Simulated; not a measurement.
# CuO2Ca2Br2, r2SCAN +U: a self-consistent calculation at fixed positions

Program: an electronic-structure code (development build), plane waves with its own PAW datasets. The cell matches entry 2002175 of the Crystallography Open Database, at 1.002 times its volume per atom.

## Input

Lengths are in Å, energies in eV and positions fractional. Keys for the starting density, mixing and convergence are left out.

```yaml
crystal:
  lattice:
    - [-1.93904247, 1.93904247, 8.63887203]
    - [1.93904247, -1.93904247, 8.63887203]
    - [1.93904247, 1.93904247, -8.63887203]
  atoms:
    - { symbol: Cu, position: [0.0, 0.0, 0.0] }
    - { symbol: O, position: [0.5, 0.0, 0.5] }
    - { symbol: O, position: [0.0, 0.5, 0.5] }
    - { symbol: Ca, position: [0.4097, 0.4097, 0.0] }
    - { symbol: Ca, position: [0.5903, 0.5903, 0.0] }
    - { symbol: Br, position: [0.1707, 0.1707, 0.0] }
    - { symbol: Br, position: [0.8293, 0.8293, 0.0] }
kpoints:
  mp_grid: { grid: [5, 5, 7], shift: [0.0, 0.0, 0.5] }
magnetization:
  spin_polarized: true
scf:
  occupations: { method: fermi_dirac, width: 0.0175 }
hamiltonian:
  pseudopotentials: { kind: paw }
  xc: r2scan
  hubbard:
    projectors: all-electron-ortho-atomic
    sites: [{ species: Cu, l: d, u_eff: 6.87 }]
basis:
  ecutwfc: 500
```

## Result

- Free energy: -17006.1451 eV per cell, -2429.4493 eV per atom (its zero depends on the PAW datasets)
- Energy extrapolated to zero smearing: -17006.1451 eV per cell
- Valence electrons: 65
- k-points at the start of the run: 54
- Spin: collinear
- Total spin moment of the cell: about 1.0 μB

Electrons near each atom are the smooth valence density's integral over a sphere (radii in Å: Cu 1.40, O 0.95, Ca 1.40, Br 1.40). The spheres may overlap, only waves up to 11 Å⁻¹ are summed, and the values aren't ionic charges. The spin moments are the program's own, from other spheres that don't overlap.

| Atom | Electrons | Spin moment, μB |
|---|---|---|
| Cu 1 | 19.13 | 0.76 |
| O 2 | 5.76 | 0.11 |
| O 3 | 5.76 | 0.11 |
| Ca 4 | 8.45 | 0.00 |
| Ca 5 | 8.45 | 0.00 |
| Br 6 | 6.14 | 0.00 |
| Br 7 | 6.14 | 0.00 |

Eigenvalues of the Hubbard occupation matrices (spin up; spin down):

- Cu 1 3d: 0.99 0.99 1.00 1.00 1.00; 0.28 0.99 1.00 1.00 1.00

Long-wave Fourier components of the smooth valence density, as its integral over the cell times exp(-iG·r), in electrons:

| h k l | d, Å | Re | Im |
|---|---|---|---|
| 1 1 -1 | 8.639 | 30.7 | 0.00 |
| 2 2 -2 | 4.319 | 14.2 | 0.00 |
| 0 1 0 | 3.784 | 8.49 | 0.00 |
| 0 1 -1 | 3.784 | 8.49 | 0.00 |
| 1 0 0 | 3.784 | 8.49 | 0.00 |
| 1 0 -1 | 3.784 | 8.49 | 0.00 |
| 1 2 -2 | 3.217 | 9.75 | 0.00 |
| 1 2 -1 | 3.217 | 9.75 | 0.00 |
| 2 1 -2 | 3.217 | 9.75 | 0.00 |
| 2 1 -1 | 3.217 | 9.75 | 0.00 |
| 3 3 -3 | 2.880 | 17.7 | 0.00 |
| 1 -1 0 | 2.742 | 20.4 | 0.00 |
| 0 0 1 | 2.742 | 20.4 | 0.00 |
| 0 2 -1 | 2.614 | 7.19 | 0.00 |

This state isn't known to be the ground state.
